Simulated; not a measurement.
# Co2Sb2Se2, PBE: a self-consistent calculation at fixed positions

Program: an electronic-structure code (development build), plane waves with its own PAW datasets. The cell is disordered. It was generated, and needn't be a real material.

## Input

Lengths are in Å, energies in eV and positions fractional. Keys for the starting density, mixing and convergence are left out.

```yaml
crystal:
  lattice:
    - [5.207799, 1.022977, -0.014759]
    - [0.67694, 4.853628, -0.531307]
    - [-0.425364, -0.259454, 4.66107]
  atoms:
    - { symbol: Co, position: [0.316436, 0.6038, 0.909808] }
    - { symbol: Co, position: [0.805593, 0.78513, 0.713263] }
    - { symbol: Sb, position: [0.016771, 0.234793, 0.825569] }
    - { symbol: Sb, position: [0.815523, 0.064559, 0.26764] }
    - { symbol: Se, position: [0.286442, 0.327288, 0.33248] }
    - { symbol: Se, position: [0.340426, 0.828306, 0.45292] }
kpoints:
  mp_grid: { grid: [4, 4, 4], shift: [0.5, 0.5, 0.0] }
magnetization:
  spin_polarized: false
scf:
  occupations: { method: fermi_dirac }
  lower_state_search: "off"
hamiltonian:
  pseudopotentials: { kind: paw }
  xc: pbe
basis:
  ecutwfc: 420
```

## Result

- Free energy: -34154.8439 eV per cell, -5692.4740 eV per atom (its zero depends on the PAW datasets)
- Energy extrapolated to zero smearing: -34154.7326 eV per cell
- Valence electrons: 96
- k-points at the start of the run: 32
- Spin: not polarised

Electrons near each atom are the smooth valence density's integral over a sphere (radii in Å: Co 1.39, Sb 1.40, Se 1.40). The spheres may overlap, only waves up to 11 Å⁻¹ are summed, and the values aren't ionic charges.

| Atom | Electrons |
|---|---|
| Co 1 | 16.37 |
| Co 2 | 16.47 |
| Sb 3 | 13.25 |
| Sb 4 | 13.21 |
| Se 5 | 15.20 |
| Se 6 | 15.23 |

Long-wave Fourier components of the smooth valence density, as its integral over the cell times exp(-iG·r), in electrons:

| h k l | d, Å | Re | Im |
|---|---|---|---|
| 1 0 0 | 5.013 | 5.41 | -14.6 |
| 0 0 1 | 4.610 | -6.14 | 5.76 |
| 0 1 0 | 4.609 | 3.32 | 7.31 |
| 1 1 0 | 4.092 | 4.91 | 8.44 |
| 0 1 -1 | 3.535 | 5.51 | 3.00 |
| 1 0 -1 | 3.480 | 14.5 | -10.2 |
| 1 1 -1 | 3.363 | 2.15 | 10.3 |
| 1 0 1 | 3.313 | -2.97 | 10.6 |
| 0 1 1 | 3.040 | -29.5 | -11.5 |
| 1 -1 0 | 2.962 | 11.0 | 31.4 |
| 1 1 1 | 2.827 | 16.5 | -0.73 |
| 1 -1 1 | 2.572 | -0.85 | 16.1 |
| 2 1 0 | 2.565 | -13.4 | -12.6 |
| 2 0 0 | 2.507 | -26.7 | 32.5 |

This state isn't known to be the ground state.
